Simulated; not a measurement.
# CsFe2Sb2, a composed functional: a self-consistent calculation at fixed positions

Program: an electronic-structure code (development build), plane waves with its own PAW datasets. The cell is strained, with displaced atoms. It was generated, and needn't be a real material.

## Input

Lengths are in Å, energies in eV and positions fractional. Keys for the starting density, mixing and convergence are left out.

```yaml
crystal:
  lattice:
    - [-0.014876, 4.075327, -0.018872]
    - [4.04948, -0.014876, -0.025533]
    - [2.063804, 2.064595, -7.377443]
  atoms:
    - { symbol: Cs, position: [0.019742, 0.974884, 0.984295] }
    - { symbol: Fe, position: [0.777872, 0.258291, 0.518946], spin: 4.0 }
    - { symbol: Fe, position: [0.240737, 0.761608, 0.492496], spin: -4.0 }
    - { symbol: Sb, position: [0.356101, 0.332789, 0.275136] }
    - { symbol: Sb, position: [0.676446, 0.673495, 0.735602] }
kpoints:
  mp_grid: { grid: [3, 3, 1], shift: [0, 0, 0] }
magnetization:
  spin_polarized: true
scf:
  occupations: { method: fermi_dirac }
hamiltonian:
  pseudopotentials: { kind: paw }
  xc:
    exchange: pbe
    correlation: pbe
    exx: { coeff: 0.318, omega: 0.33 }
basis:
  ecutwfc: 420
```

## Result

The hybrid ran on the mesh above. Its free energy and density were then corrected to a 5×5×3 mesh, by adding the change that a PBE run showed between the two meshes.

- Free energy: -27613.9755 eV per cell, -5522.7951 eV per atom (its zero depends on the PAW datasets)
- Valence electrons: 71
- k-points at the start of the run: 5
- Spin: collinear
- Total spin moment of the cell: about -0.1 μB

Electrons near each atom are the smooth valence density's integral over a sphere (radii in Å: Cs 1.40, Fe 1.40, Sb 1.40). The spheres may overlap, only waves up to 11 Å⁻¹ are summed, and the values aren't ionic charges. The spin moments are the program's own, from other spheres that don't overlap.

| Atom | Electrons | Spin moment, μB |
|---|---|---|
| Cs 1 | 6.77 | 0.00 |
| Fe 2 | 15.40 | 3.33 |
| Fe 3 | 15.42 | -3.36 |
| Sb 4 | 13.34 | 0.01 |
| Sb 5 | 13.41 | -0.03 |

Long-wave Fourier components of the smooth valence density, as its integral over the cell times exp(-iG·r), in electrons:

| h k l | d, Å | Re | Im |
|---|---|---|---|
| 0 0 1 | 7.355 | -25.9 | 1.91 |
| 1 0 1 | 3.937 | -17.1 | 2.63 |
| 1 0 0 | 3.918 | -3.93 | 0.44 |
| 0 1 1 | 3.917 | -11.2 | 1.92 |
| 0 1 0 | 3.891 | -5.54 | 0.88 |
| 0 0 2 | 3.677 | 8.66 | 0.37 |
| 1 0 2 | 3.148 | 23.0 | -2.92 |
| 0 1 2 | 3.142 | 12.0 | 0.47 |
| 1 0 -1 | 3.120 | 18.9 | -1.82 |
| 0 1 -1 | 3.103 | 17.9 | 0.52 |
| 1 -1 0 | 2.883 | -2.13 | -2.28 |
| 1 1 1 | 2.862 | -2.95 | 1.25 |
| 1 -1 -1 | 2.686 | 22.4 | 0.05 |
| 1 -1 1 | 2.682 | 20.0 | -0.72 |

This state isn't known to be the ground state.
